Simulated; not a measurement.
# Ge6Ni2ScLa, PBE: a self-consistent calculation at fixed positions

Program: an electronic-structure code (development build), plane waves with its own PAW datasets. The cell is a crystal's, with a point defect. It was generated, and needn't be a real material.

## Input

Lengths are in Å, energies in eV and positions fractional. Keys for the starting density, mixing and convergence are left out.

```yaml
crystal:
  lattice:
    - [-2.053565, 6.556677, 5.189872]
    - [4.541028, 0.16109, -0.021509]
    - [2.375744, 2.214195, -5.086937]
  atoms:
    - { symbol: Ge, position: [0.377493, 0.279855, 0.831954] }
    - { symbol: Ge, position: [0.895758, 0.230688, 0.374746] }
    - { symbol: Ge, position: [0.111733, 0.71936, 0.625341] }
    - { symbol: Ge, position: [0.606077, 0.778894, 0.101772] }
    - { symbol: Ge, position: [0.198732, 0.44478, 0.334372] }
    - { symbol: Ge, position: [0.699994, 0.442893, 0.837607] }
    - { symbol: Ni, position: [0.335714, 0.750107, 0.002454] }
    - { symbol: Ni, position: [0.825753, 0.656346, 0.512766] }
    - { symbol: Sc, position: [0.016492, 0.005035, 0.98712] }
    - { symbol: La, position: [0.477974, 0.996095, 0.492949] }
kpoints:
  mp_grid: { grid: [3, 5, 4], shift: [0.0, 0.5, 0.0] }
magnetization:
  spin_polarized: false
scf:
  occupations: { method: fermi_dirac }
  lower_state_search: "off"
hamiltonian:
  pseudopotentials: { kind: paw }
  xc: pbe
basis:
  ecutwfc: 420
```

## Result

- Free energy: -45838.5553 eV per cell, -4583.8555 eV per atom (its zero depends on the PAW datasets)
- Energy extrapolated to zero smearing: -45838.4768 eV per cell
- Valence electrons: 142
- k-points at the start of the run: 31
- Spin: not polarised

Electrons near each atom are the smooth valence density's integral over a sphere (radii in Å: Ge 1.40, Ni 1.38, Sc 1.40, La 1.40). The spheres may overlap, only waves up to 11 Å⁻¹ are summed, and the values aren't ionic charges.

| Atom | Electrons |
|---|---|
| Ge 1 | 13.03 |
| Ge 2 | 12.85 |
| Ge 3 | 12.89 |
| Ge 4 | 12.96 |
| Ge 5 | 12.97 |
| Ge 6 | 12.91 |
| Ni 7 | 17.97 |
| Ni 8 | 17.78 |
| Sc 9 | 9.22 |
| La 10 | 8.20 |

Long-wave Fourier components of the smooth valence density, as its integral over the cell times exp(-iG·r), in electrons:

| h k l | d, Å | Re | Im |
|---|---|---|---|
| 1 0 0 | 8.114 | 0.48 | -3.28 |
| 0 0 1 | 5.309 | 0.00 | 4.66 |
| 1 0 -1 | 5.101 | -30.2 | -7.34 |
| 1 -1 -1 | 4.158 | -32.3 | 9.08 |
| 0 1 0 | 4.125 | -16.6 | 20.3 |
| 0 1 1 | 4.064 | 11.0 | -0.04 |
| 2 0 0 | 4.057 | -13.2 | 12.9 |
| 1 0 1 | 3.987 | -26.8 | -20.2 |
| 1 -1 0 | 3.826 | -4.06 | -0.71 |
| 2 0 -1 | 3.732 | 3.74 | -2.92 |
| 1 1 0 | 3.544 | -1.17 | -7.54 |
| 2 -1 -1 | 3.420 | 0.13 | -0.69 |
| 1 1 1 | 3.268 | 17.4 | -8.03 |
| 2 -1 0 | 3.040 | 17.2 | 10.6 |

This state isn't known to be the ground state.
